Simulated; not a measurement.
# Li2W2O4, PBE with spin-orbit coupling: a self-consistent calculation at fixed positions

Program: an electronic-structure code (development build), plane waves with its own PAW datasets. The cell is a known structure type with other elements put in, at an estimated volume. It was generated, and needn't be a real material.

## Input

Lengths are in Å, energies in eV and positions fractional. Keys for the starting density, mixing and convergence are left out.

```yaml
crystal:
  lattice:
    - [0.0, 4.12935264, 0.0]
    - [4.12935264, 0.0, 0.0]
    - [2.06467632, 2.06467632, -4.76463796]
  atoms:
    - { symbol: Li, position: [0.5, 0.5, 0.0] }
    - { symbol: Li, position: [0.25, 0.75, 0.5] }
    - { symbol: W, position: [0.0, 0.0, 0.0], spin: 1, spin_axis: [0.36947, 0.36947, -0.85263] }
    - { symbol: W, position: [0.75, 0.25, 0.5], spin: -1, spin_axis: [0.36947, 0.36947, -0.85263] }
    - { symbol: O, position: [0.2234, 0.2234, 0.5532] }
    - { symbol: O, position: [0.9734, 0.4734, 0.0532] }
    - { symbol: O, position: [0.5266, 0.0266, 0.9468] }
    - { symbol: O, position: [0.7766, 0.7766, 0.4468] }
kpoints:
  mp_grid: { grid: [5, 5, 4], shift: [0.0, 0.0, 0.0] }
magnetization:
  noncollinear: true
  spin_orbit: true
scf:
  occupations: { method: fermi_dirac }
hamiltonian:
  pseudopotentials: { kind: paw_fr }
  xc: pbe
basis:
  ecutwfc: 420
```

## Result

- Free energy: -23498.4449 eV per cell, -2937.3056 eV per atom (its zero depends on the PAW datasets)
- Energy extrapolated to zero smearing: -23498.3970 eV per cell
- Valence electrons: 58
- k-points at the start of the run: 60
- Spin: spinor wavefunctions
- Total spin moment of the cell: about (0.0, 0.0, 0.0) μB

Electrons near each atom are the smooth valence density's integral over a sphere (radii in Å: Li 1.40, W 1.40, O 0.95). The spheres may overlap, only waves up to 11 Å⁻¹ are summed, and the values aren't ionic charges. The spin moments are the program's own, under a smooth weight round each atom that overlaps its neighbours', so an atom can show some of a neighbour's spin and they needn't add up to the total.

| Atom | Electrons | Spin moment (x, y, z), μB |
|---|---|---|
| Li 1 | 3.28 | 0.00, 0.00, 0.00 |
| Li 2 | 3.28 | 0.00, 0.00, 0.00 |
| W 3 | 12.79 | 0.60, 0.60, 0.01 |
| W 4 | 12.79 | -0.60, -0.60, -0.01 |
| O 5 | 5.78 | -0.05, -0.05, 0.00 |
| O 6 | 5.78 | 0.05, 0.05, 0.00 |
| O 7 | 5.78 | 0.05, 0.05, 0.00 |
| O 8 | 5.78 | -0.05, -0.05, 0.00 |

Long-wave Fourier components of the smooth valence density, as its integral over the cell times exp(-iG·r), in electrons:

| h k l | d, Å | Re | Im |
|---|---|---|---|
| 0 1 0 | 3.789 | 8.66 | -8.66 |
| 0 1 1 | 3.789 | 8.66 | 8.66 |
| 1 0 0 | 3.789 | 8.66 | 8.66 |
| 1 0 1 | 3.789 | 8.66 | -8.66 |
| 0 1 2 | 2.518 | 0.42 | -0.42 |
| 0 1 -1 | 2.518 | 0.42 | 0.42 |
| 1 0 2 | 2.518 | 0.42 | 0.42 |
| 1 0 -1 | 2.518 | 0.42 | -0.42 |
| 1 1 0 | 2.490 | 0.32 | 0.00 |
| 1 1 2 | 2.490 | 0.32 | 0.00 |
| 1 -1 1 | 2.490 | 0.32 | 0.00 |
| 1 -1 -1 | 2.490 | 0.32 | 0.00 |
| 0 0 2 | 2.382 | 25.9 | 0.00 |
| 0 2 1 | 2.065 | 24.0 | 0.00 |

This state isn't known to be the ground state.
